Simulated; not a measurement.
# LuPd2O4Br, r2SCAN with spin-orbit coupling: a self-consistent calculation at fixed positions

Program: an electronic-structure code (development build), plane waves with its own PAW datasets. The cell is a known structure type with other elements put in, then strained and with its atoms displaced. It was generated, and needn't be a real material.

## Input

Lengths are in Å, energies in eV and positions fractional. Keys for the starting density, mixing and convergence are left out.

```yaml
crystal:
  lattice:
    - [3.380346, 0.00123, -0.012894]
    - [0.00123, 3.403683, 0.026878]
    - [-0.030616, 0.063821, 8.068867]
  atoms:
    - { symbol: Lu, position: [0.004731, 0.023425, 0.002456] }
    - { symbol: Pd, position: [0.501551, 0.476229, 0.712156], spin: 1, spin_axis: [-0.00379, 0.00791, 0.99996] }
    - { symbol: Pd, position: [0.48607, 0.494822, 0.263059], spin: 1, spin_axis: [-0.00379, 0.00791, 0.99996] }
    - { symbol: O, position: [0.50427, 0.018703, 0.86024] }
    - { symbol: O, position: [0.008782, 0.503672, 0.853505] }
    - { symbol: O, position: [0.506817, 0.006679, 0.135948] }
    - { symbol: O, position: [0.029048, 0.514392, 0.143308] }
    - { symbol: Br, position: [0.998356, 0.983342, 0.490297] }
kpoints:
  mp_grid: { grid: [5, 5, 3], shift: [0.0, 0.0, 0.0] }
magnetization:
  noncollinear: true
  spin_orbit: true
scf:
  occupations: { method: cold, width: 0.1908 }
hamiltonian:
  pseudopotentials: { kind: paw_fr }
  xc: r2scan
basis:
  ecutwfc: 500
```

## Result

- Free energy: -33733.5381 eV per cell, -4216.6923 eV per atom (its zero depends on the PAW datasets)
- Energy extrapolated to zero smearing: -33733.5401 eV per cell
- Valence electrons: 92
- k-points at the start of the run: 75
- Spin: spinor wavefunctions
- Total spin moment of the cell: about (0.0, 0.0, 0.8) μB

Electrons near each atom are the smooth valence density's integral over a sphere (radii in Å: Lu 1.40, Pd 1.40, O 0.95, Br 1.40). The spheres may overlap, only waves up to 11 Å⁻¹ are summed, and the values aren't ionic charges. The spin moments are the program's own, under a smooth weight round each atom that overlaps its neighbours', so an atom can show some of a neighbour's spin and they needn't add up to the total.

| Atom | Electrons | Spin moment (x, y, z), μB |
|---|---|---|
| Lu 1 | 24.36 | 0.00, 0.00, 0.05 |
| Pd 2 | 17.41 | 0.00, 0.01, 0.34 |
| Pd 3 | 17.86 | 0.00, 0.00, 0.03 |
| O 4 | 5.82 | 0.00, 0.00, 0.12 |
| O 5 | 5.80 | 0.00, 0.00, 0.17 |
| O 6 | 5.91 | 0.00, 0.00, 0.03 |
| O 7 | 5.94 | 0.00, 0.00, 0.02 |
| Br 8 | 6.15 | 0.00, 0.00, 0.01 |

Long-wave Fourier components of the smooth valence density, as its integral over the cell times exp(-iG·r), in electrons:

| h k l | d, Å | Re | Im |
|---|---|---|---|
| 0 0 1 | 8.068 | 26.5 | -0.96 |
| 0 0 2 | 4.034 | -5.97 | -4.24 |
| 0 1 0 | 3.403 | -3.12 | -4.87 |
| 1 0 0 | 3.380 | -3.11 | -2.30 |
| 0 1 1 | 3.154 | 20.5 | -2.68 |
| 1 0 -1 | 3.126 | 19.6 | -0.78 |
| 0 1 -1 | 3.118 | 16.7 | -2.54 |
| 1 0 1 | 3.109 | 16.5 | -1.11 |
| 0 0 3 | 2.689 | 8.56 | 0.55 |
| 0 1 2 | 2.622 | 37.5 | 2.27 |
| 1 0 -2 | 2.601 | 36.5 | -2.33 |
| 1 0 2 | 2.581 | 35.8 | 3.31 |
| 0 1 -2 | 2.581 | 37.4 | -3.15 |
| 1 1 0 | 2.399 | 20.1 | 2.27 |

This state isn't known to be the ground state.
